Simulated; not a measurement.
# WFeBa2O6, a composed functional: a self-consistent calculation at fixed positions

Program: an electronic-structure code (development build), plane waves with its own PAW datasets. The cell matches entry 1531103 of the Crystallography Open Database, at 1.012 times its volume per atom.

## Input

Lengths are in Å, energies in eV and positions fractional. Keys for the starting density, mixing and convergence are left out.

```yaml
crystal:
  lattice:
    - [-2.88386761, 2.88386761, 4.07169095]
    - [2.88386761, -2.88386761, 4.07169095]
    - [2.88386761, 2.88386761, -4.07169095]
  atoms:
    - { symbol: W, position: [0.0, 0.0, 0.0] }
    - { symbol: Fe, position: [0.5, 0.5, 0.0] }
    - { symbol: Ba, position: [0.75, 0.25, 0.5] }
    - { symbol: Ba, position: [0.25, 0.75, 0.5] }
    - { symbol: O, position: [0.24, 0.238, 0.478] }
    - { symbol: O, position: [0.238, 0.76, 0.998] }
    - { symbol: O, position: [0.76, 0.762, 0.522] }
    - { symbol: O, position: [0.762, 0.24, 0.002] }
    - { symbol: O, position: [0.236, 0.236, 0.0] }
    - { symbol: O, position: [0.764, 0.764, 0.0] }
kpoints:
  mp_grid: { grid: [4, 4, 5], shift: [0.5, 0.5, 0.5] }
magnetization:
  spin_polarized: false
scf:
  occupations: { method: fermi_dirac }
  lower_state_search: "off"
hamiltonian:
  pseudopotentials: { kind: paw }
  xc: { exchange: { pbe: 0.52, b88: 0.48 }, correlation: pbesol }
basis:
  ecutwfc: 420
```

## Result

- Free energy: -30272.9194 eV per cell, -3027.2919 eV per atom (its zero depends on the PAW datasets)
- Energy extrapolated to zero smearing: -30272.8930 eV per cell
- Valence electrons: 86
- k-points at the start of the run: 40
- Spin: not polarised

Electrons near each atom are the smooth valence density's integral over a sphere (radii in Å: W 1.40, Fe 1.40, Ba 1.40, O 0.95). The spheres may overlap, only waves up to 11 Å⁻¹ are summed, and the values aren't ionic charges.

| Atom | Electrons |
|---|---|
| W 1 | 13.37 |
| Fe 2 | 15.53 |
| Ba 3 | 7.41 |
| Ba 4 | 7.41 |
| O 5 | 5.71 |
| O 6 | 5.71 |
| O 7 | 5.71 |
| O 8 | 5.71 |
| O 9 | 5.72 |
| O 10 | 5.72 |

Long-wave Fourier components of the smooth valence density, as its integral over the cell times exp(-iG·r), in electrons:

| h k l | d, Å | Re | Im |
|---|---|---|---|
| 0 1 0 | 4.707 | -0.97 | 0.00 |
| 0 1 -1 | 4.707 | -0.97 | 0.00 |
| 1 0 0 | 4.707 | -0.97 | 0.00 |
| 1 0 -1 | 4.707 | -0.97 | 0.00 |
| 0 0 1 | 4.078 | 22.1 | 0.00 |
| 1 -1 0 | 4.078 | 22.1 | 0.00 |
| 1 1 -1 | 4.072 | 22.2 | 0.00 |
| 1 -1 1 | 2.884 | 15.7 | 0.00 |
| 1 -1 -1 | 2.884 | 15.7 | 0.00 |
| 0 2 -1 | 2.881 | 15.7 | 0.00 |
| 1 1 0 | 2.881 | 15.7 | 0.00 |
| 1 1 -2 | 2.881 | 15.7 | 0.00 |
| 2 0 -1 | 2.881 | 15.7 | 0.00 |
| 0 1 1 | 2.459 | -5.06 | 0.00 |

This state isn't known to be the ground state.
